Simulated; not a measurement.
# KO3Sc, r2SCAN0: a self-consistent calculation at fixed positions

Program: an electronic-structure code (development build), plane waves with its own PAW datasets. The cell is a known structure type with other elements put in, at an estimated volume. It was generated, and needn't be a real material.

## Input

Lengths are in Å, energies in eV and positions fractional. Keys for the starting density, mixing and convergence are left out.

```yaml
crystal:
  lattice:
    - [4.10519, 0.0, 0.0]
    - [0.0, 4.10519, 0.0]
    - [0.0, 0.0, 4.10519]
  atoms:
    - { symbol: K, position: [0.5, 0.5, 0.5] }
    - { symbol: O, position: [0.5, 0.0, 0.0] }
    - { symbol: O, position: [0.0, 0.5, 0.0] }
    - { symbol: O, position: [0.0, 0.0, 0.5] }
    - { symbol: Sc, position: [0.0, 0.0, 0.0] }
kpoints:
  mp_grid: { grid: [3, 3, 3], shift: [0, 0, 0] }
magnetization:
  spin_polarized: false
scf:
  occupations: { method: fermi_dirac }
hamiltonian:
  pseudopotentials: { kind: paw }
  xc: r2scan0
basis:
  ecutwfc: 500
```

## Result

The hybrid ran on the mesh above. Its free energy and density were then corrected to a 5×5×5 mesh, by adding the change that an r2SCAN run showed between the two meshes.

- Free energy: -5387.2554 eV per cell, -1077.4511 eV per atom (its zero depends on the PAW datasets)
- Valence electrons: 38
- k-points at the start of the run: 4
- Spin: not polarised

Electrons near each atom are the smooth valence density's integral over a sphere (radii in Å: K 1.40, O 0.95, Sc 1.40). The spheres may overlap, only waves up to 11 Å⁻¹ are summed, and the values aren't ionic charges.

| Atom | Electrons |
|---|---|
| K 1 | 7.88 |
| O 2 | 5.57 |
| O 3 | 5.57 |
| O 4 | 5.57 |
| Sc 5 | 10.26 |

Long-wave Fourier components of the smooth valence density, as its integral over the cell times exp(-iG·r), in electrons:

| h k l | d, Å | Re | Im |
|---|---|---|---|
| 0 0 1 | 4.105 | 6.61 | 0.00 |
| 0 1 0 | 4.105 | 6.61 | 0.00 |
| 1 0 0 | 4.105 | 6.61 | 0.00 |
| 0 1 1 | 2.903 | 6.63 | 0.00 |
| 0 1 -1 | 2.903 | 6.63 | 0.00 |
| 1 0 1 | 2.903 | 6.63 | 0.00 |
| 1 0 -1 | 2.903 | 6.63 | 0.00 |
| 1 1 0 | 2.903 | 6.63 | 0.00 |
| 1 -1 0 | 2.903 | 6.63 | 0.00 |
| 1 1 1 | 2.370 | -9.88 | 0.00 |
| 1 1 -1 | 2.370 | -9.88 | 0.00 |
| 1 -1 1 | 2.370 | -9.88 | 0.00 |
| 1 -1 -1 | 2.370 | -9.88 | 0.00 |
| 0 0 2 | 2.053 | 16.6 | 0.00 |

This state isn't known to be the ground state.
